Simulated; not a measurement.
# FeC2N2Se2, PBEsol +U: a self-consistent calculation at fixed positions

Program: an electronic-structure code (development build), plane waves with its own PAW datasets. The cell is a known structure type with other elements put in, at an estimated volume. It was generated, and needn't be a real material.

## Input

Lengths are in Å, energies in eV and positions fractional. Keys for the starting density, mixing and convergence are left out.

```yaml
crystal:
  lattice:
    - [0.0, 3.938034, 0.0]
    - [5.59344, -1.969017, 0.0]
    - [1.684188, 0.0, -6.26883]
  atoms:
    - { symbol: Fe, position: [0.0, 0.0, 0.0] }
    - { symbol: C, position: [0.75861, 0.51722, 0.778] }
    - { symbol: C, position: [0.24139, 0.48278, 0.222] }
    - { symbol: "N", position: [0.85963, 0.71926, 0.82342] }
    - { symbol: "N", position: [0.14037, 0.28074, 0.17658] }
    - { symbol: Se, position: [0.6103, 0.2206, 0.7332] }
    - { symbol: Se, position: [0.3897, 0.7794, 0.2668] }
kpoints:
  mp_grid: { grid: [5, 4, 3], shift: [0.5, 0.0, 0.5] }
magnetization:
  spin_polarized: true
scf:
  occupations: { method: fermi_dirac, width: 0.0146 }
hamiltonian:
  pseudopotentials: { kind: paw }
  xc: pbesol
  hubbard:
    projectors: all-electron-ortho-atomic
    sites: [{ species: Fe, l: d, u_eff: 4.14 }]
    double_counting: amf
basis:
  ecutwfc: 420
```

## Result

- Free energy: -16546.4258 eV per cell, -2363.7751 eV per atom (its zero depends on the PAW datasets)
- Energy extrapolated to zero smearing: -16546.4258 eV per cell
- Valence electrons: 66
- k-points at the start of the run: 31
- Spin: collinear
- Total spin moment of the cell: about 0.0 μB

Electrons near each atom are the smooth valence density's integral over a sphere (radii in Å: Fe 1.40, C 1.06, N 1.02, Se 1.40). The spheres may overlap, only waves up to 11 Å⁻¹ are summed, and the values aren't ionic charges. The spin moments are the program's own, from other spheres that don't overlap.

| Atom | Electrons | Spin moment, μB |
|---|---|---|
| Fe 1 | 15.13 | 0.01 |
| C 2 | 4.51 | 0.00 |
| C 3 | 4.51 | 0.00 |
| N 4 | 5.12 | 0.00 |
| N 5 | 5.12 | 0.00 |
| Se 6 | 15.34 | 0.00 |
| Se 7 | 15.34 | 0.00 |

Eigenvalues of the Hubbard occupation matrices (spin up; spin down):

- Fe 1 3d: 0.13 0.13 0.98 0.99 0.99; 0.12 0.13 0.98 0.98 0.99

Long-wave Fourier components of the smooth valence density, as its integral over the cell times exp(-iG·r), in electrons:

| h k l | d, Å | Re | Im |
|---|---|---|---|
| 0 0 1 | 6.269 | 16.8 | 0.00 |
| 0 1 0 | 5.402 | 11.0 | 0.00 |
| 0 1 1 | 4.746 | 29.3 | 0.00 |
| 1 0 0 | 3.700 | -1.01 | 0.00 |
| 1 -1 0 | 3.700 | -1.01 | 0.00 |
| 0 1 -1 | 3.651 | -6.01 | 0.00 |
| 1 0 1 | 3.318 | -8.57 | 0.00 |
| 1 -1 -1 | 3.318 | -8.54 | 0.00 |
| 0 0 2 | 3.134 | -18.6 | 0.00 |
| 0 1 2 | 3.080 | 2.50 | 0.00 |
| 1 0 -1 | 3.069 | 38.2 | 0.00 |
| 1 -1 1 | 3.069 | 38.2 | 0.00 |
| 0 2 1 | 2.754 | 21.4 | 0.00 |
| 0 2 0 | 2.701 | -10.3 | 0.00 |

This state isn't known to be the ground state.
